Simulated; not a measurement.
# Ba2P2Cd2, PBE: a self-consistent calculation at fixed positions

Program: an electronic-structure code (development build), plane waves with its own PAW datasets. The cell is a known structure type with other elements put in, at an estimated volume. It was generated, and needn't be a real material.

## Input

Lengths are in Å, energies in eV and positions fractional. Keys for the starting density, mixing and convergence are left out.

```yaml
crystal:
  lattice:
    - [2.276943, 3.943781, 0.0]
    - [-2.276943, 3.943781, 0.0]
    - [0.0, 0.0, 8.941661]
  atoms:
    - { symbol: Ba, position: [0.0, 0.0, 0.0] }
    - { symbol: Ba, position: [0.0, 0.0, 0.5] }
    - { symbol: P, position: [0.3333, 0.3334, 0.25] }
    - { symbol: P, position: [0.6666, 0.6667, 0.75] }
    - { symbol: Cd, position: [0.3333, 0.3334, 0.75] }
    - { symbol: Cd, position: [0.6666, 0.6667, 0.25] }
kpoints:
  mp_grid: { grid: [5, 5, 2], shift: [0.0, 0.0, 0.5] }
magnetization:
  spin_polarized: false
scf:
  occupations: { method: fermi_dirac, width: 0.1048 }
  lower_state_search: "off"
hamiltonian:
  pseudopotentials: { kind: paw }
  xc: pbe
basis:
  ecutwfc: 420
```

## Result

- Free energy: -29922.8413 eV per cell, -4987.1402 eV per atom (its zero depends on the PAW datasets)
- Energy extrapolated to zero smearing: -29922.7734 eV per cell
- Valence electrons: 70
- k-points at the start of the run: 9
- Spin: not polarised

Electrons near each atom are the smooth valence density's integral over a sphere (radii in Å: Ba 1.40, P 1.39, Cd 1.40). The spheres may overlap, only waves up to 11 Å⁻¹ are summed, and the values aren't ionic charges.

| Atom | Electrons |
|---|---|
| Ba 1 | 7.41 |
| Ba 2 | 7.41 |
| P 3 | 4.42 |
| P 4 | 4.42 |
| Cd 5 | 18.86 |
| Cd 6 | 18.86 |

Long-wave Fourier components of the smooth valence density, as its integral over the cell times exp(-iG·r), in electrons:

| h k l | d, Å | Re | Im |
|---|---|---|---|
| 0 0 2 | 4.471 | -27.6 | 0.00 |
| 1 1 0 | 3.944 | -8.27 | 0.00 |
| 0 1 0 | 3.944 | -8.28 | 0.01 |
| 1 0 0 | 3.944 | -8.28 | -0.01 |
| 1 1 1 | 3.608 | -21.5 | 0.00 |
| 1 1 -1 | 3.608 | 21.5 | 0.00 |
| 0 1 1 | 3.608 | 21.5 | -0.01 |
| 0 1 -1 | 3.608 | -21.5 | 0.01 |
| 1 0 1 | 3.608 | 21.5 | 0.01 |
| 1 0 -1 | 3.608 | -21.5 | -0.01 |
| 1 1 2 | 2.958 | 21.7 | 0.00 |
| 1 1 -2 | 2.958 | 21.7 | 0.00 |
| 0 1 2 | 2.958 | 21.7 | 0.00 |
| 0 1 -2 | 2.958 | 21.7 | 0.00 |

This state isn't known to be the ground state.
